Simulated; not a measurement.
# O6FCl2Ni, r2SCAN: a self-consistent calculation at fixed positions

Program: an electronic-structure code (development build), plane waves with its own PAW datasets. The cell is a known structure type with other elements put in, at an estimated volume. It was generated, and needn't be a real material.

## Input

Lengths are in Å, energies in eV and positions fractional. Keys for the starting density, mixing and convergence are left out.

```yaml
crystal:
  lattice:
    - [0.0, 3.820713, 3.820713]
    - [3.820713, 0.0, 3.820713]
    - [3.820713, 3.820713, 0.0]
  atoms:
    - { symbol: O, position: [0.75, 0.25, 0.25] }
    - { symbol: O, position: [0.25, 0.75, 0.25] }
    - { symbol: O, position: [0.25, 0.75, 0.75] }
    - { symbol: O, position: [0.75, 0.25, 0.75] }
    - { symbol: O, position: [0.25, 0.25, 0.75] }
    - { symbol: O, position: [0.75, 0.75, 0.25] }
    - { symbol: F, position: [0.0, 0.0, 0.0] }
    - { symbol: Cl, position: [0.25, 0.25, 0.25] }
    - { symbol: Cl, position: [0.75, 0.75, 0.75] }
    - { symbol: Ni, position: [0.5, 0.5, 0.5] }
kpoints:
  mp_grid: { grid: [4, 4, 4], shift: [0.0, 0.0, 0.0] }
magnetization:
  spin_polarized: false
scf:
  occupations: { method: gaussian, width: 0.1701 }
  lower_state_search: "off"
hamiltonian:
  pseudopotentials: { kind: paw }
  xc: r2scan
total_charge: 1
basis:
  ecutwfc: 500
```

## Result

- Free energy: -12205.9120 eV per cell, -1220.5912 eV per atom (its zero depends on the PAW datasets)
- Energy extrapolated to zero smearing: -12205.8409 eV per cell
- Valence electrons: 74
- k-points at the start of the run: 8
- Spin: not polarised

Electrons near each atom are the smooth valence density's integral over a sphere (radii in Å: O 0.95, F 0.96, Cl 1.28, Ni 1.38). The spheres may overlap, only waves up to 11 Å⁻¹ are summed, and the values aren't ionic charges.

| Atom | Electrons |
|---|---|
| O 1 | 5.23 |
| O 2 | 5.23 |
| O 3 | 5.23 |
| O 4 | 5.23 |
| O 5 | 5.23 |
| O 6 | 5.23 |
| F 7 | 6.42 |
| Cl 8 | 5.59 |
| Cl 9 | 5.59 |
| Ni 10 | 18.44 |

Long-wave Fourier components of the smooth valence density, as its integral over the cell times exp(-iG·r), in electrons:

| h k l | d, Å | Re | Im |
|---|---|---|---|
| 0 0 1 | 4.412 | -9.26 | 0.00 |
| 0 1 0 | 4.412 | -9.26 | 0.00 |
| 1 0 0 | 4.412 | -9.26 | 0.00 |
| 1 1 1 | 4.412 | -9.26 | 0.00 |
| 0 1 1 | 3.821 | 21.5 | 0.00 |
| 1 0 1 | 3.821 | 21.5 | 0.00 |
| 1 1 0 | 3.821 | 21.5 | 0.00 |
| 1 2 1 | 2.702 | 15.1 | 0.00 |
| 2 1 1 | 2.702 | 15.1 | 0.00 |
| 0 1 -1 | 2.702 | 15.1 | 0.00 |
| 1 0 -1 | 2.702 | 15.1 | 0.00 |
| 1 1 2 | 2.702 | 15.1 | 0.00 |
| 1 -1 0 | 2.702 | 15.1 | 0.00 |
| 0 1 2 | 2.304 | -7.13 | 0.00 |

This state isn't known to be the ground state.
